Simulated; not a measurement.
# PS4Mo2, PBE: a self-consistent calculation at fixed positions

Program: an electronic-structure code (development build), plane waves with its own PAW datasets. The cell is a known structure type with other elements put in, at an estimated volume. It was generated, and needn't be a real material.

## Input

Lengths are in Å, energies in eV and positions fractional. Keys for the starting density, mixing and convergence are left out.

```yaml
crystal:
  lattice:
    - [0.0, 3.347008, 0.0]
    - [3.773611, -1.673504, 5.272401]
    - [2.911724, 0.0, -5.272401]
  atoms:
    - { symbol: P, position: [0.0, 0.0, 0.0] }
    - { symbol: S, position: [0.3622, 0.7244, 0.0228] }
    - { symbol: S, position: [0.6378, 0.2756, 0.9772] }
    - { symbol: S, position: [0.1045, 0.209, 0.4411] }
    - { symbol: S, position: [0.8955, 0.791, 0.5589] }
    - { symbol: Mo, position: [0.2569, 0.5138, 0.3095] }
    - { symbol: Mo, position: [0.7431, 0.4862, 0.6905] }
kpoints:
  mp_grid: { grid: [6, 3, 4], shift: [0.0, 0.0, 0.0] }
magnetization:
  spin_polarized: false
scf:
  occupations: { method: fermi_dirac }
  lower_state_search: "off"
hamiltonian:
  pseudopotentials: { kind: paw }
  xc: pbe
basis:
  ecutwfc: 420
```

## Result

- Free energy: -14278.0987 eV per cell, -2039.7284 eV per atom (its zero depends on the PAW datasets)
- Energy extrapolated to zero smearing: -14278.0446 eV per cell
- Valence electrons: 57
- k-points at the start of the run: 38
- Spin: not polarised

Electrons near each atom are the smooth valence density's integral over a sphere (radii in Å: P 1.39, S 1.32, Mo 1.40). The spheres may overlap, only waves up to 11 Å⁻¹ are summed, and the values aren't ionic charges.

| Atom | Electrons |
|---|---|
| P 1 | 4.46 |
| S 2 | 5.42 |
| S 3 | 5.42 |
| S 4 | 5.53 |
| S 5 | 5.53 |
| Mo 6 | 12.74 |
| Mo 7 | 12.74 |

Long-wave Fourier components of the smooth valence density, as its integral over the cell times exp(-iG·r), in electrons:

| h k l | d, Å | Re | Im |
|---|---|---|---|
| 0 1 0 | 5.852 | -18.7 | 0.00 |
| 0 0 1 | 5.436 | -4.35 | 0.00 |
| 0 1 -1 | 5.272 | 8.19 | 0.00 |
| 0 1 1 | 3.332 | 5.99 | 0.00 |
| 0 2 -1 | 3.219 | -0.88 | 0.00 |
| 1 0 0 | 3.218 | 2.03 | 0.00 |
| 1 -1 0 | 3.218 | 2.03 | 0.00 |
| 0 1 -2 | 3.009 | 9.10 | 0.00 |
| 0 2 0 | 2.926 | 7.35 | 0.00 |
| 1 0 -1 | 2.925 | 10.5 | 0.00 |
| 1 -1 1 | 2.925 | 10.5 | 0.00 |
| 0 0 2 | 2.718 | -1.36 | 0.00 |
| 0 2 -2 | 2.636 | -17.1 | 0.00 |
| 1 0 1 | 2.636 | -17.7 | 0.00 |

This state isn't known to be the ground state.
